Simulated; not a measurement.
# SiFOH, r2SCAN: a self-consistent calculation at fixed positions

Program: an electronic-structure code (development build), plane waves with its own PAW datasets. The system is an isolated atom, molecule or cluster in a periodic box.

## Input

Lengths are in Å, energies in eV and positions fractional. Keys for the starting density, mixing and convergence are left out.

```yaml
crystal:
  lattice:
    - [11.072246, 0.0, 0.0]
    - [0.0, 11.072246, 0.0]
    - [0.0, 0.0, 11.072246]
  atoms:
    - { symbol: Si, position: [0.5, 0.5, 0.5] }
    - { symbol: F, position: [0.623244402, 0.5, 0.585498403] }
    - { symbol: O, position: [0.379267395, 0.5, 0.583755893] }
    - { symbol: H, position: [0.394144745, 0.5, 0.670165402] }
kpoints:
  mp_grid: { grid: [1, 1, 1], shift: [0.0, 0.0, 0.0] }
magnetization:
  spin_polarized: false
scf:
  occupations: { method: gaussian, width: 0.0167 }
  lower_state_search: "off"
hamiltonian:
  pseudopotentials: { kind: paw }
  xc: r2scan
basis:
  ecutwfc: 500
```

## Result

- Free energy: -2033.4565 eV per cell, -508.3641 eV per atom (its zero depends on the PAW datasets)
- Energy extrapolated to zero smearing: -2033.4565 eV per cell
- Valence electrons: 18
- k-points at the start of the run: 1
- Spin: not polarised

Electrons near each atom are the smooth valence density's integral over a sphere (radii in Å: Si 1.40, F 0.96, O 0.95, H 0.66). The spheres may overlap, only waves up to 11 Å⁻¹ are summed, and the values aren't ionic charges.

| Atom | Electrons |
|---|---|
| Si 1 | 4.78 |
| F 2 | 6.77 |
| O 3 | 5.95 |
| H 4 | 1.03 |

Long-wave Fourier components of the smooth valence density, as its integral over the cell times exp(-iG·r), in electrons:

| h k l | d, Å | Re | Im |
|---|---|---|---|
| 0 0 1 | 11.072 | -15.1 | 7.21 |
| 0 1 0 | 11.072 | -17.3 | 0.00 |
| 1 0 0 | 11.072 | -13.4 | 0.26 |
| 0 1 1 | 7.829 | 14.5 | -7.05 |
| 0 1 -1 | 7.829 | 14.5 | 7.05 |
| 1 0 1 | 7.829 | 11.2 | -5.40 |
| 1 0 -1 | 7.829 | 11.3 | 4.70 |
| 1 1 0 | 7.829 | 12.9 | -0.28 |
| 1 -1 0 | 7.829 | 12.9 | -0.28 |
| 1 1 1 | 6.393 | -10.8 | 5.30 |
| 1 1 -1 | 6.393 | -10.9 | -4.58 |
| 1 -1 1 | 6.393 | -10.8 | 5.30 |
| 1 -1 -1 | 6.393 | -10.9 | -4.58 |
| 0 0 2 | 5.536 | 8.06 | -11.2 |

This state isn't known to be the ground state.
